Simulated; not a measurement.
# SnTiPt, a composed functional: a self-consistent calculation at fixed positions

Program: an electronic-structure code (development build), plane waves with its own PAW datasets. The cell matches entry 1522660 of the Crystallography Open Database, at 1.046 times its volume per atom.

## Input

Lengths are in Å, energies in eV and positions fractional. Keys for the starting density, mixing and convergence are left out.

```yaml
crystal:
  lattice:
    - [0.0, 3.125997, 3.125997]
    - [3.125997, 0.0, 3.125997]
    - [3.125997, 3.125997, 0.0]
  atoms:
    - { symbol: Sn, position: [0.5, 0.5, 0.5] }
    - { symbol: Ti, position: [0.0, 0.0, 0.0], spin: 1.0 }
    - { symbol: Pt, position: [0.25, 0.25, 0.25] }
kpoints:
  mp_grid: { grid: [3, 3, 3], shift: [0, 0, 0] }
magnetization:
  spin_polarized: true
scf:
  occupations: { method: methfessel_paxton, width: 0.0459 }
hamiltonian:
  pseudopotentials: { kind: paw }
  xc:
    exchange: pbe
    correlation: pbe
    exx: { coeff: 0.489, omega: 0.257 }
basis:
  ecutwfc: 420
```

## Result

The hybrid ran on the mesh above. Its free energy and density were then corrected to a 5×5×5 mesh, by adding the change that a PBE run showed between the two meshes.

- Free energy: -21061.4487 eV per cell, -7020.4829 eV per atom (its zero depends on the PAW datasets)
- Valence electrons: 44
- k-points at the start of the run: 4
- Spin: collinear, with every site's spin moment under 0.01 μB

Electrons near each atom are the smooth valence density's integral over a sphere (radii in Å: Sn 1.40, Ti 1.40, Pt 1.40). The spheres may overlap, only waves up to 11 Å⁻¹ are summed, and the values aren't ionic charges.

| Atom | Electrons |
|---|---|
| Sn 1 | 12.40 |
| Ti 2 | 10.60 |
| Pt 3 | 17.31 |

Long-wave Fourier components of the smooth valence density, as the integral over the cell of the density times exp(-iG·r), in electrons:

| h k l | d, Å | Re | Im |
|---|---|---|---|
| 0 1 0 | 3.610 | -1.27 | -12.6 |
| 1 0 0 | 3.610 | -1.27 | -12.6 |
| 0 0 1 | 3.610 | -1.27 | -12.6 |
| 1 1 1 | 3.610 | -1.27 | 12.6 |
| 0 1 1 | 3.126 | 4.46 | 0.00 |
| 1 0 1 | 3.126 | 4.46 | 0.00 |
| 1 1 0 | 3.126 | 4.46 | 0.00 |
| 0 1 -1 | 2.210 | 18.7 | 0.00 |
| 1 0 -1 | 2.210 | 18.7 | 0.00 |
| 1 -1 0 | 2.210 | 18.7 | 0.00 |
| 1 2 1 | 2.210 | 18.7 | 0.00 |
| 2 1 1 | 2.210 | 18.7 | 0.00 |
| 1 1 2 | 2.210 | 18.7 | 0.00 |
| 0 2 1 | 1.885 | -0.45 | 5.51 |

This state isn't known to be the ground state.
